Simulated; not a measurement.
# Gd2Tl6Ge, PBE: a self-consistent calculation at fixed positions

Program: an electronic-structure code (development build), plane waves with its own PAW datasets. The cell is a crystal's, with a point defect. It was generated, and needn't be a real material.

## Input

Lengths are in Å, energies in eV and positions fractional. Keys for the starting density, mixing and convergence are left out.

```yaml
crystal:
  lattice:
    - [4.881277, 0.005865, -4.925839]
    - [0.051661, 4.919175, 0.045796]
    - [4.916105, 0.097457, 4.960667]
  atoms:
    - { symbol: Gd, position: [0.997497, 0.001134, 0.010241], spin: 7.0 }
    - { symbol: Gd, position: [0.530647, 0.977091, 0.49763], spin: -7.0 }
    - { symbol: Tl, position: [0.259267, 0.477261, 0.751499] }
    - { symbol: Tl, position: [0.744642, 0.494852, 0.256882] }
    - { symbol: Tl, position: [0.997254, 0.009706, 0.498889] }
    - { symbol: Tl, position: [0.496422, 0.001578, 0.996706] }
    - { symbol: Tl, position: [0.231263, 0.514575, 0.232433] }
    - { symbol: Tl, position: [0.760798, 0.500992, 0.75777] }
    - { symbol: Ge, position: [0.97735, 0.490256, 0.493928] }
kpoints:
  mp_grid: { grid: [3, 4, 3], shift: [0.5, 0.5, 0.0] }
magnetization:
  spin_polarized: true
scf:
  occupations: { method: gaussian, width: 0.0124 }
hamiltonian:
  pseudopotentials: { kind: paw }
  xc: pbe
basis:
  ecutwfc: 420
```

## Result

- Free energy: -91621.3898 eV per cell, -10180.1544 eV per atom (its zero depends on the PAW datasets)
- Energy extrapolated to zero smearing: -91621.3896 eV per cell
- Valence electrons: 128
- k-points at the start of the run: 18
- Spin: collinear
- Total spin moment of the cell: about -0.3 μB

Electrons near each atom are the smooth valence density's integral over a sphere (radii in Å: Gd 1.40, Tl 1.40, Ge 1.40). The spheres may overlap, only waves up to 11 Å⁻¹ are summed, and the values aren't ionic charges. The spin moments are the program's own, from other spheres that don't overlap.

| Atom | Electrons | Spin moment, μB |
|---|---|---|
| Gd 1 | 15.65 | 6.93 |
| Gd 2 | 15.63 | -7.00 |
| Tl 3 | 11.36 | -0.01 |
| Tl 4 | 11.52 | 0.00 |
| Tl 5 | 11.58 | 0.00 |
| Tl 6 | 11.28 | -0.02 |
| Tl 7 | 11.41 | -0.01 |
| Tl 8 | 11.46 | -0.01 |
| Ge 9 | 13.74 | -0.01 |

Long-wave Fourier components of the smooth valence density, as its integral over the cell times exp(-iG·r), in electrons:

| h k l | d, Å | Re | Im |
|---|---|---|---|
| 0 0 1 | 6.982 | -11.4 | -1.53 |
| 1 0 0 | 6.934 | 14.0 | 5.11 |
| 1 0 -1 | 4.942 | -3.99 | -3.54 |
| 0 1 0 | 4.918 | -3.75 | -0.28 |
| 1 0 1 | 4.898 | -3.49 | -7.85 |
| 0 1 1 | 4.074 | 11.9 | -1.20 |
| 1 1 0 | 4.015 | -11.9 | -1.99 |
| 1 -1 0 | 4.008 | -11.0 | 3.69 |
| 0 1 -1 | 3.969 | 8.38 | -0.24 |
| 1 -1 -1 | 3.519 | 16.9 | -5.11 |
| 1 1 1 | 3.507 | 17.3 | 0.78 |
| 0 0 2 | 3.491 | 17.8 | -0.05 |
| 2 0 0 | 3.467 | 16.6 | -0.87 |
| 1 1 -1 | 3.454 | 17.4 | 4.76 |

This state isn't known to be the ground state.
